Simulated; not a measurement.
# Re2O4, PBE +U: a self-consistent calculation at fixed positions

Program: an electronic-structure code (development build), plane waves with its own PAW datasets. The cell is a known structure type with other elements put in, at an estimated volume. It was generated, and needn't be a real material.

## Input

Lengths are in Å, energies in eV and positions fractional. Keys for the starting density, mixing and convergence are left out.

```yaml
crystal:
  lattice:
    - [4.70023062, 0.0, 0.0]
    - [0.0, 4.70023062, 0.0]
    - [0.0, 0.0, 3.08970448]
  symmetry: { detect: false, time_reversal: true }
  atoms:
    - { symbol: Re, position: [0.0, 0.0, 0.0], spin: 3.0 }
    - { symbol: Re, position: [0.5, 0.5, 0.5], spin: 3.0 }
    - { symbol: O, position: [0.304, 0.304, 0.0] }
    - { symbol: O, position: [0.696, 0.696, 0.0] }
    - { symbol: O, position: [0.804, 0.196, 0.5] }
    - { symbol: O, position: [0.196, 0.804, 0.5] }
kpoints:
  mp_grid: { grid: [4, 4, 6], shift: [0.5, 0.5, 0.5] }
magnetization:
  spin_polarized: true
scf:
  occupations: { method: fermi_dirac, width: 0.0122 }
hamiltonian:
  pseudopotentials: { kind: paw }
  xc: pbe
  hubbard:
    projectors: all-electron-ortho-atomic
    sites: [{ species: Re, l: d, u_eff: 1.7 }]
basis:
  ecutwfc: 420
```

## Result

- Free energy: -24000.2591 eV per cell, -4000.0432 eV per atom (its zero depends on the PAW datasets)
- Energy extrapolated to zero smearing: -24000.2590 eV per cell
- Valence electrons: 54
- k-points at the start of the run: 48
- Spin: collinear
- Total spin moment of the cell: about 0.0 μB

Electrons near each atom are the smooth valence density's integral over a sphere (radii in Å: Re 1.40, O 0.95). The spheres may overlap, only waves up to 11 Å⁻¹ are summed, and the values aren't ionic charges. The spin moments are the program's own, from other spheres that don't overlap.

| Atom | Electrons | Spin moment, μB |
|---|---|---|
| Re 1 | 14.01 | 1.27 |
| Re 2 | 14.01 | -1.27 |
| O 3 | 5.80 | -0.06 |
| O 4 | 5.80 | -0.06 |
| O 5 | 5.80 | 0.06 |
| O 6 | 5.80 | 0.06 |

Long-wave Fourier components of the smooth valence density, as its integral over the cell times exp(-iG·r), in electrons:

| h k l | d, Å | Re | Im |
|---|---|---|---|
| 1 1 0 | 3.324 | 19.8 | 0.00 |
| 1 -1 0 | 3.324 | 19.8 | 0.00 |
| 0 1 1 | 2.582 | 8.37 | 0.00 |
| 0 1 -1 | 2.582 | 8.37 | 0.00 |
| 1 0 1 | 2.582 | 8.37 | 0.00 |
| 1 0 -1 | 2.582 | 8.37 | 0.00 |
| 0 2 0 | 2.350 | 0.75 | 0.00 |
| 2 0 0 | 2.350 | 0.75 | 0.00 |
| 1 1 1 | 2.263 | -12.5 | 0.00 |
| 1 1 -1 | 2.263 | -12.5 | 0.00 |
| 1 -1 1 | 2.263 | 12.5 | 0.00 |
| 1 -1 -1 | 2.263 | 12.5 | 0.00 |
| 1 2 0 | 2.102 | 7.66 | 0.00 |
| 1 -2 0 | 2.102 | -7.66 | 0.00 |

This state isn't known to be the ground state.
